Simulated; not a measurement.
# Ni2S4, BLYP +U with spin-orbit coupling: a self-consistent calculation at fixed positions

Program: an electronic-structure code (development build), plane waves with its own PAW datasets. The cell is a known structure type with other elements put in, at an estimated volume. It was generated, and needn't be a real material.

## Input

Lengths are in Å, energies in eV and positions fractional. Keys for the starting density, mixing and convergence are left out.

```yaml
crystal:
  lattice:
    - [1.776205, 3.076476, 0.0]
    - [-1.776205, 3.076476, 0.0]
    - [0.0, 0.0, 11.449918]
  atoms:
    - { symbol: Ni, position: [0.0, 0.0, 0.0], spin: 2, spin_axis: [0.0, 0.0, 1.0] }
    - { symbol: Ni, position: [0.0, 0.0, 0.5], spin: 2, spin_axis: [0.0, 0.0, 1.0] }
    - { symbol: S, position: [0.33333, 0.33334, 0.1246] }
    - { symbol: S, position: [0.33333, 0.33334, 0.6246] }
    - { symbol: S, position: [0.66667, 0.66666, 0.3754] }
    - { symbol: S, position: [0.66667, 0.66666, 0.8754] }
kpoints:
  mp_grid: { grid: [6, 6, 2], shift: [0.0, 0.0, 0.5] }
magnetization:
  noncollinear: true
  spin_orbit: true
scf:
  occupations: { method: gaussian, width: 0.0451 }
hamiltonian:
  pseudopotentials: { kind: paw_fr }
  xc: blyp
  hubbard:
    projectors: all-electron-ortho-atomic
    sites: [{ species: Ni, l: d, u_eff: 5.34 }]
basis:
  ecutwfc: 420
```

## Result

- Free energy: -15319.0467 eV per cell, -2553.1744 eV per atom (its zero depends on the PAW datasets)
- Energy extrapolated to zero smearing: -15319.0451 eV per cell
- Valence electrons: 60
- k-points at the start of the run: 10
- Spin: spinor wavefunctions
- Total spin moment of the cell: about (0.0, 0.0, 0.0) μB

Electrons near each atom are the smooth valence density's integral over a sphere (radii in Å: Ni 1.38, S 1.32). The spheres may overlap, only waves up to 11 Å⁻¹ are summed, and the values aren't ionic charges. The spin moments are the program's own, under a smooth weight round each atom that overlaps its neighbours', so an atom can show some of a neighbour's spin and they needn't add up to the total.

| Atom | Electrons | Spin moment (x, y, z), μB |
|---|---|---|
| Ni 1 | 17.28 | 0.00, 0.00, 1.11 |
| Ni 2 | 17.28 | 0.00, 0.00, 1.11 |
| S 3 | 5.05 | 0.00, 0.00, -0.41 |
| S 4 | 5.05 | 0.00, 0.00, -0.41 |
| S 5 | 5.05 | 0.00, 0.00, -0.41 |
| S 6 | 5.05 | 0.00, 0.00, -0.41 |

Eigenvalues of the Hubbard occupation matrices (spin and orbital together):

- Ni 1 3d: 0.34 0.34 0.94 0.94 0.99 0.99 0.99 0.99 0.99 0.99
- Ni 2 3d: 0.34 0.34 0.94 0.94 0.99 0.99 0.99 0.99 0.99 0.99

Long-wave Fourier components of the smooth valence density, as the integral over the cell of the density times exp(-iG·r), in electrons:

| h k l | d, Å | Re | Im |
|---|---|---|---|
| 0 0 2 | 5.725 | 32.8 | 0.00 |
| 0 1 0 | 3.076 | 22.0 | 0.00 |
| 1 0 0 | 3.076 | 22.0 | 0.00 |
| 1 1 0 | 3.076 | 22.0 | 0.00 |
| 0 0 4 | 2.862 | 17.0 | 0.00 |
| 0 1 2 | 2.710 | 18.3 | 0.00 |
| 0 1 -2 | 2.710 | 32.9 | 0.00 |
| 1 0 2 | 2.710 | 18.3 | 0.00 |
| 1 0 -2 | 2.710 | 32.9 | 0.00 |
| 1 1 2 | 2.710 | 32.9 | 0.00 |
| 1 1 -2 | 2.710 | 18.3 | 0.00 |
| 0 1 4 | 2.096 | 23.6 | 0.00 |
| 0 1 -4 | 2.096 | 23.7 | 0.00 |
| 1 0 4 | 2.096 | 23.6 | 0.00 |

This state isn't known to be the ground state.
